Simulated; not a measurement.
# ZnPtC6N6, PBEsol: a self-consistent calculation at fixed positions

Program: an electronic-structure code (development build), plane waves with its own PAW datasets. The cell matches entry 4100929 of the Crystallography Open Database, at 1.000 times its volume per atom.

## Input

Lengths are in Å, energies in eV and positions fractional. Keys for the starting density, mixing and convergence are left out.

```yaml
crystal:
  lattice:
    - [0.0, 5.2617, 5.2617]
    - [5.2617, 0.0, 5.2617]
    - [5.2617, 5.2617, 0.0]
  atoms:
    - { symbol: Zn, position: [0.5, 0.5, 0.5] }
    - { symbol: Pt, position: [0.0, 0.0, 0.0] }
    - { symbol: C, position: [0.1936, 0.1936, 0.8064] }
    - { symbol: C, position: [0.8064, 0.8064, 0.1936] }
    - { symbol: C, position: [0.8064, 0.1936, 0.1936] }
    - { symbol: C, position: [0.1936, 0.8064, 0.8064] }
    - { symbol: C, position: [0.1936, 0.8064, 0.1936] }
    - { symbol: C, position: [0.8064, 0.1936, 0.8064] }
    - { symbol: "N", position: [0.2966, 0.2966, 0.7034] }
    - { symbol: "N", position: [0.7034, 0.7034, 0.2966] }
    - { symbol: "N", position: [0.7034, 0.2966, 0.2966] }
    - { symbol: "N", position: [0.2966, 0.7034, 0.7034] }
    - { symbol: "N", position: [0.2966, 0.7034, 0.2966] }
    - { symbol: "N", position: [0.7034, 0.2966, 0.7034] }
kpoints:
  mp_grid: { grid: [3, 3, 3], shift: [0.0, 0.0, 0.0] }
magnetization:
  spin_polarized: false
scf:
  occupations: { method: fermi_dirac, width: 0.1138 }
  lower_state_search: "off"
hamiltonian:
  pseudopotentials: { kind: paw }
  xc: pbesol
basis:
  ecutwfc: 420
```

## Result

- Free energy: -19408.4906 eV per cell, -1386.3208 eV per atom (its zero depends on the PAW datasets)
- Energy extrapolated to zero smearing: -19408.4906 eV per cell
- Valence electrons: 84
- k-points at the start of the run: 4
- Spin: not polarised

Electrons near each atom are the smooth valence density's integral over a sphere (radii in Å: Zn 1.40, Pt 1.40, C 1.06, N 1.02). The spheres may overlap, only waves up to 11 Å⁻¹ are summed, and the values aren't ionic charges.

| Atom | Electrons |
|---|---|
| Zn 1 | 11.44 |
| Pt 2 | 17.67 |
| C 3 | 4.96 |
| C 4 | 4.96 |
| C 5 | 4.96 |
| C 6 | 4.96 |
| C 7 | 4.96 |
| C 8 | 4.96 |
| N 9 | 5.51 |
| N 10 | 5.51 |
| N 11 | 5.51 |
| N 12 | 5.51 |
| N 13 | 5.51 |
| N 14 | 5.51 |

Long-wave Fourier components of the smooth valence density, as its integral over the cell times exp(-iG·r), in electrons:

| h k l | d, Å | Re | Im |
|---|---|---|---|
| 0 0 1 | 6.076 | 4.05 | 0.00 |
| 0 1 0 | 6.076 | 4.05 | 0.00 |
| 1 0 0 | 6.076 | 4.05 | 0.00 |
| 1 1 1 | 6.076 | 4.05 | 0.00 |
| 0 1 1 | 5.262 | 43.7 | 0.00 |
| 1 0 1 | 5.262 | 43.7 | 0.00 |
| 1 1 0 | 5.262 | 43.7 | 0.00 |
| 0 1 -1 | 3.721 | 13.9 | 0.00 |
| 1 0 -1 | 3.721 | 13.9 | 0.00 |
| 1 1 2 | 3.721 | 13.9 | 0.00 |
| 1 2 1 | 3.721 | 13.9 | 0.00 |
| 1 -1 0 | 3.721 | 13.9 | 0.00 |
| 2 1 1 | 3.721 | 13.9 | 0.00 |
| 0 1 2 | 3.173 | 3.14 | 0.00 |

This state isn't known to be the ground state.
